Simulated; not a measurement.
# K4, PBE: a self-consistent calculation at fixed positions

Program: an electronic-structure code (development build), plane waves with its own PAW datasets. The cell is strained, with displaced atoms. It was generated, and needn't be a real material.

## Input

Lengths are in Å, energies in eV and positions fractional. Keys for the starting density, mixing and convergence are left out.

```yaml
crystal:
  lattice:
    - [-4.998282, -0.261559, 5.325144]
    - [5.114484, 0.044696, 5.441346]
    - [0.153128, 5.130789, -0.108432]
  atoms:
    - { symbol: K, position: [0.983161, 0.985897, 0.042943] }
    - { symbol: K, position: [0.016619, 0.492727, 0.502217] }
    - { symbol: K, position: [0.525872, 0.026445, 0.487195] }
    - { symbol: K, position: [0.504693, 0.484394, 0.017749] }
kpoints:
  mp_grid: { grid: [3, 3, 4], shift: [0.5, 0.5, 0.5] }
magnetization:
  spin_polarized: false
scf:
  occupations: { method: fermi_dirac }
  lower_state_search: "off"
hamiltonian:
  pseudopotentials: { kind: paw }
  xc: pbe
basis:
  ecutwfc: 420
```

## Result

- Free energy: -6151.0845 eV per cell, -1537.7711 eV per atom (its zero depends on the PAW datasets)
- Energy extrapolated to zero smearing: -6151.0310 eV per cell
- Valence electrons: 36
- k-points at the start of the run: 18
- Spin: not polarised

Electrons near each atom are the smooth valence density's integral over a sphere (radii in Å: K 1.40). The spheres may overlap, only waves up to 11 Å⁻¹ are summed, and the values aren't ionic charges.

| Atom | Electrons |
|---|---|
| K 1 | 7.81 |
| K 2 | 7.80 |
| K 3 | 7.81 |
| K 4 | 7.80 |

Long-wave Fourier components of the smooth valence density, as its integral over the cell times exp(-iG·r), in electrons:

| h k l | d, Å | Re | Im |
|---|---|---|---|
| 0 1 0 | 7.452 | -0.10 | -1.74 |
| 1 0 0 | 7.275 | 0.02 | 1.51 |
| 1 1 0 | 5.379 | 0.24 | 4.55 |
| 0 0 1 | 5.120 | -0.27 | -3.08 |
| 1 -1 0 | 5.048 | 0.02 | 0.25 |
| 1 0 -1 | 4.338 | -0.59 | 0.86 |
| 0 1 1 | 4.251 | -0.08 | -0.31 |
| 0 1 -1 | 4.190 | -0.08 | 2.81 |
| 1 0 1 | 4.051 | 0.00 | 0.08 |
| 1 1 -1 | 3.789 | 22.6 | 1.10 |
| 0 2 0 | 3.726 | 23.0 | 0.80 |
| 1 -1 -1 | 3.709 | 23.2 | 0.32 |
| 2 0 0 | 3.637 | 22.7 | -2.18 |
| 1 1 1 | 3.633 | 23.0 | -2.53 |

This state isn't known to be the ground state.
